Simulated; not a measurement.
# YOs2B2, PBE +U: a self-consistent calculation at fixed positions

Program: an electronic-structure code (development build), plane waves with its own PAW datasets. The cell is a known structure type with other elements put in, at an estimated volume. It was generated, and needn't be a real material.

## Input

Lengths are in Å, energies in eV and positions fractional. Keys for the starting density, mixing and convergence are left out.

```yaml
crystal:
  lattice:
    - [0.0, 3.865963, 0.0]
    - [3.865963, 0.0, 0.0]
    - [1.932981, 1.932981, -4.529704]
  atoms:
    - { symbol: "Y", position: [0.0, 0.0, 0.0] }
    - { symbol: Os, position: [0.75, 0.25, 0.5] }
    - { symbol: Os, position: [0.25, 0.75, 0.5] }
    - { symbol: B, position: [0.375, 0.375, 0.25] }
    - { symbol: B, position: [0.625, 0.625, 0.75] }
kpoints:
  mp_grid: { grid: [5, 5, 4], shift: [0.0, 0.0, 0.0] }
magnetization:
  spin_polarized: false
scf:
  occupations: { method: fermi_dirac }
  lower_state_search: "off"
hamiltonian:
  pseudopotentials: { kind: paw }
  xc: pbe
  hubbard:
    projectors: all-electron-ortho-atomic
    sites: [{ species: "Y", l: d, u_eff: 6.66 }]
basis:
  ecutwfc: 420
```

## Result

- Free energy: -26926.1499 eV per cell, -5385.2300 eV per atom (its zero depends on the PAW datasets)
- Energy extrapolated to zero smearing: -26926.1039 eV per cell
- Valence electrons: 49
- k-points at the start of the run: 33
- Spin: not polarised

Electrons near each atom are the smooth valence density's integral over a sphere (radii in Å: Y 1.40, Os 1.40, B 1.15). The spheres may overlap, only waves up to 11 Å⁻¹ are summed, and the values aren't ionic charges.

| Atom | Electrons |
|---|---|
| Y 1 | 8.86 |
| Os 2 | 15.29 |
| Os 3 | 15.29 |
| B 4 | 3.00 |
| B 5 | 3.00 |

Eigenvalues of the Hubbard occupation matrices (for one spin):

- Y 1 4d: 0.11 0.13 0.13 0.22 0.22

Long-wave Fourier components of the smooth valence density, as its integral over the cell times exp(-iG·r), in electrons:

| h k l | d, Å | Re | Im |
|---|---|---|---|
| 0 0 1 | 4.530 | -17.2 | 0.00 |
| 0 1 1 | 3.556 | 3.70 | 0.00 |
| 1 0 1 | 3.556 | 3.70 | 0.00 |
| 0 1 0 | 3.556 | 3.69 | 0.00 |
| 1 0 0 | 3.556 | 3.69 | 0.00 |
| 1 1 1 | 2.734 | -9.42 | 0.00 |
| 1 -1 0 | 2.734 | -9.42 | 0.00 |
| 0 1 -1 | 2.380 | 5.05 | 0.00 |
| 1 0 -1 | 2.380 | 5.05 | 0.00 |
| 0 1 2 | 2.380 | 5.05 | 0.00 |
| 1 0 2 | 2.380 | 5.05 | 0.00 |
| 1 1 0 | 2.341 | 17.0 | 0.00 |
| 1 1 2 | 2.341 | 17.0 | 0.00 |
| 1 -1 1 | 2.341 | 17.0 | 0.00 |

This state isn't known to be the ground state.
